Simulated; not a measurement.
# Ga4Pr2, a composed functional: a self-consistent calculation at fixed positions

Program: an electronic-structure code (development build), plane waves with its own PAW datasets. The cell is strained, with displaced atoms. It was generated, and needn't be a real material.

## Input

Lengths are in Å, energies in eV and positions fractional. Keys for the starting density, mixing and convergence are left out.

```yaml
crystal:
  lattice:
    - [6.459258, 3.727562, -0.070217]
    - [-2.132346, 3.691639, -0.080423]
    - [0.00511, -0.090044, 4.276311]
  atoms:
    - { symbol: Ga, position: [0.154777, 0.533825, 0.486674] }
    - { symbol: Ga, position: [0.72795, 0.991798, 0.480334] }
    - { symbol: Ga, position: [0.385609, 0.959723, 0.557477] }
    - { symbol: Ga, position: [0.868624, 0.536595, 0.507282] }
    - { symbol: Pr, position: [0.967575, 0.893862, 0.977856] }
    - { symbol: Pr, position: [0.489067, 0.447421, 0.895179] }
kpoints:
  mp_grid: { grid: [3, 4, 4], shift: [0.5, 0.5, 0.0] }
magnetization:
  spin_polarized: false
scf:
  occupations: { method: fermi_dirac, width: 0.0118 }
  lower_state_search: standard
hamiltonian:
  pseudopotentials: { kind: paw }
  xc: { exchange: r2scan, correlation: pbesol }
basis:
  ecutwfc: 500
```

## Result

- Free energy: -29097.1989 eV per cell, -4849.5331 eV per atom (its zero depends on the PAW datasets)
- Energy extrapolated to zero smearing: -29097.1963 eV per cell
- Valence electrons: 78
- k-points at the start of the run: 24
- Spin: not polarised

Electrons near each atom are the smooth valence density's integral over a sphere (radii in Å: Ga 1.40, Pr 1.40). The spheres may overlap, only waves up to 11 Å⁻¹ are summed, and the values aren't ionic charges.

| Atom | Electrons |
|---|---|
| Ga 1 | 12.39 |
| Ga 2 | 12.45 |
| Ga 3 | 12.29 |
| Ga 4 | 12.78 |
| Pr 5 | 10.54 |
| Pr 6 | 10.47 |

Long-wave Fourier components of the smooth valence density, as its integral over the cell times exp(-iG·r), in electrons:

| h k l | d, Å | Re | Im |
|---|---|---|---|
| 1 0 0 | 7.457 | 4.07 | 4.40 |
| 0 0 1 | 4.274 | -27.3 | 8.38 |
| 0 1 0 | 4.261 | -1.16 | 10.4 |
| 1 0 -1 | 3.738 | -5.41 | 4.50 |
| 2 0 0 | 3.728 | 0.80 | 12.0 |
| 1 -1 0 | 3.701 | -9.00 | -1.35 |
| 1 1 0 | 3.698 | -8.79 | 13.7 |
| 1 0 1 | 3.678 | 0.00 | -7.87 |
| 0 1 -1 | 3.076 | 0.71 | -4.29 |
| 0 1 1 | 2.962 | 0.57 | -4.85 |
| 1 1 -1 | 2.857 | 21.2 | -1.30 |
| 2 0 -1 | 2.836 | 25.1 | -9.40 |
| 1 -1 1 | 2.831 | 31.6 | -5.38 |
| 2 -1 0 | 2.807 | -1.20 | 6.12 |

This state isn't known to be the ground state.
